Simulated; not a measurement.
# O8TaRb3Se, a composed functional: a self-consistent calculation at fixed positions

Program: an electronic-structure code (development build), plane waves with its own PAW datasets. The cell is a crystal's, with a point defect. It was generated, and needn't be a real material.

## Input

Lengths are in Å, energies in eV and positions fractional. Keys for the starting density, mixing and convergence are left out.

```yaml
crystal:
  lattice:
    - [-3.671108, 3.676886, 4.195218]
    - [3.6764, -3.711708, 4.230312]
    - [3.683487, 3.724087, -4.225681]
  atoms:
    - { symbol: O, position: [0.331962, 0.325819, 0.267463] }
    - { symbol: O, position: [0.65391, 0.939406, 0.975126] }
    - { symbol: O, position: [0.072211, 0.035314, 0.717809] }
    - { symbol: O, position: [0.942889, 0.6707, 0.992655] }
    - { symbol: Ta, position: [0.998244, 0.000802, 0.997387] }
    - { symbol: Rb, position: [0.487849, 0.500701, 0.002811] }
    - { symbol: O, position: [0.277541, 0.271952, 0.428087] }
    - { symbol: O, position: [0.734437, 0.152163, 0.99397] }
    - { symbol: O, position: [0.847799, 0.852516, 0.572391] }
    - { symbol: O, position: [0.146148, 0.733492, 0.00782] }
    - { symbol: Rb, position: [0.713814, 0.247609, 0.481728] }
    - { symbol: Rb, position: [0.248152, 0.740824, 0.498137] }
    - { symbol: Se, position: [0.112183, 0.120047, 0.462156] }
kpoints:
  mp_grid: { grid: [3, 3, 4], shift: [0.5, 0.0, 0.5] }
magnetization:
  spin_polarized: false
scf:
  occupations: { method: cold, width: 0.0289 }
  lower_state_search: "off"
hamiltonian:
  pseudopotentials: { kind: paw }
  xc: { exchange: r2scan, correlation: pbesol }
total_charge: -1
basis:
  ecutwfc: 500
```

## Result

- Free energy: -29832.1696 eV per cell, -2294.7823 eV per atom (its zero depends on the PAW datasets)
- Energy extrapolated to zero smearing: -29832.1694 eV per cell
- Valence electrons: 105
- k-points at the start of the run: 18
- Spin: not polarised

Electrons near each atom are the smooth valence density's integral over a sphere (radii in Å: O 0.95, Ta 1.40, Rb 1.40, Se 1.40). The spheres may overlap, only waves up to 11 Å⁻¹ are summed, and the values aren't ionic charges.

| Atom | Electrons |
|---|---|
| O 1 | 5.81 |
| O 2 | 5.90 |
| O 3 | 5.95 |
| O 4 | 6.05 |
| Ta 5 | 11.27 |
| Rb 6 | 7.51 |
| O 7 | 6.34 |
| O 8 | 5.87 |
| O 9 | 5.87 |
| O 10 | 6.02 |
| Rb 11 | 7.54 |
| Rb 12 | 7.54 |
| Se 13 | 16.97 |

Long-wave Fourier components of the smooth valence density, as its integral over the cell times exp(-iG·r), in electrons:

| h k l | d, Å | Re | Im |
|---|---|---|---|
| 0 1 -1 | 5.583 | 6.65 | 10.7 |
| 0 1 0 | 5.546 | 23.9 | -8.88 |
| 1 0 -1 | 5.539 | 5.95 | 11.2 |
| 1 0 0 | 5.538 | 22.0 | -10.2 |
| 0 0 1 | 5.227 | 0.13 | -3.06 |
| 1 -1 0 | 5.210 | 27.4 | -1.44 |
| 1 1 -1 | 4.213 | 3.83 | 12.6 |
| 1 -1 1 | 3.700 | -8.97 | -1.73 |
| 1 -1 -1 | 3.680 | -9.13 | 3.35 |
| 1 1 -2 | 3.288 | 12.8 | 9.41 |
| 0 2 -1 | 3.287 | 18.1 | -8.45 |
| 1 1 0 | 3.272 | 16.9 | 8.92 |
| 2 0 -1 | 3.265 | 15.7 | -3.70 |
| 0 1 -2 | 3.088 | 1.70 | 3.14 |

This state isn't known to be the ground state.
